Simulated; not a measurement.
# C2Cl6F6Si2, a composed functional: a self-consistent calculation at fixed positions

Program: an electronic-structure code (development build), plane waves with its own PAW datasets. The cell is strained, with displaced atoms. It was generated, and needn't be a real material.

## Input

Lengths are in Å, energies in eV and positions fractional. Keys for the starting density, mixing and convergence are left out.

```yaml
crystal:
  lattice:
    - [6.017673, 4.734049, 0.04963]
    - [5.967831, -4.672197, 0.090645]
    - [0.229235, 0.028759, -6.403067]
  atoms:
    - { symbol: C, position: [0.342471, 0.353621, 0.242244] }
    - { symbol: C, position: [0.632739, 0.652812, 0.793487] }
    - { symbol: Cl, position: [0.328588, 0.956873, 0.216924] }
    - { symbol: Cl, position: [0.044506, 0.677384, 0.815546] }
    - { symbol: Cl, position: [0.704685, 0.039322, 0.792472] }
    - { symbol: Cl, position: [0.93164, 0.30799, 0.178082] }
    - { symbol: F, position: [0.401879, 0.37403, 0.019041] }
    - { symbol: F, position: [0.634682, 0.632719, 0.96754] }
    - { symbol: Cl, position: [0.167719, 0.193448, 0.638932] }
    - { symbol: Cl, position: [0.826192, 0.824713, 0.36085] }
    - { symbol: Si, position: [0.195045, 0.18976, 0.325014] }
    - { symbol: Si, position: [0.797783, 0.817561, 0.713826] }
    - { symbol: F, position: [0.511084, 0.260235, 0.320547] }
    - { symbol: F, position: [0.71206, 0.461683, 0.673322] }
    - { symbol: F, position: [0.486647, 0.682524, 0.692232] }
    - { symbol: F, position: [0.300572, 0.527844, 0.32776] }
kpoints:
  mp_grid: { grid: [3, 3, 3], shift: [0.0, 0.5, 0.0] }
magnetization:
  spin_polarized: false
scf:
  occupations: { method: methfessel_paxton, width: 0.0425 }
  lower_state_search: "off"
hamiltonian:
  pseudopotentials: { kind: paw }
  xc: { exchange: { b88: 0.46, slater: 0.54 }, correlation: pbesol }
basis:
  ecutwfc: 420
```

## Result

- Free energy: -12841.3425 eV per cell, -802.5839 eV per atom (its zero depends on the PAW datasets)
- Energy extrapolated to zero smearing: -12841.3425 eV per cell
- Valence electrons: 100
- k-points at the start of the run: 14
- Spin: not polarised

Electrons near each atom are the smooth valence density's integral over a sphere (radii in Å: C 1.06, Cl 1.28, F 0.96, Si 1.40). The spheres may overlap, only waves up to 11 Å⁻¹ are summed, and the values aren't ionic charges.

| Atom | Electrons |
|---|---|
| C 1 | 4.67 |
| C 2 | 6.43 |
| Cl 3 | 6.32 |
| Cl 4 | 6.25 |
| Cl 5 | 6.50 |
| Cl 6 | 6.14 |
| F 7 | 6.68 |
| F 8 | 7.12 |
| Cl 9 | 6.25 |
| Cl 10 | 6.16 |
| Si 11 | 4.34 |
| Si 12 | 4.75 |
| F 13 | 6.76 |
| F 14 | 6.66 |
| F 15 | 6.92 |
| F 16 | 6.75 |

Long-wave Fourier components of the smooth valence density, as its integral over the cell times exp(-iG·r), in electrons:

| h k l | d, Å | Re | Im |
|---|---|---|---|
| 1 0 0 | 7.435 | -16.2 | 2.55 |
| 0 1 0 | 7.362 | -15.3 | -1.20 |
| 0 0 1 | 6.405 | 0.66 | 0.87 |
| 1 1 0 | 5.991 | -4.71 | 0.99 |
| 1 0 1 | 4.906 | -22.6 | 3.54 |
| 0 1 1 | 4.851 | -22.5 | -1.40 |
| 0 1 -1 | 4.814 | 12.8 | 4.77 |
| 1 0 -1 | 4.801 | 15.1 | 1.25 |
| 1 -1 0 | 4.703 | 22.4 | 0.27 |
| 1 1 1 | 4.429 | 13.1 | 0.69 |
| 1 1 -1 | 4.324 | -12.1 | -2.43 |
| 1 -1 1 | 3.807 | -1.56 | 2.15 |
| 1 -1 -1 | 3.775 | 2.78 | -3.06 |
| 2 0 0 | 3.718 | -5.29 | 2.59 |

This state isn't known to be the ground state.
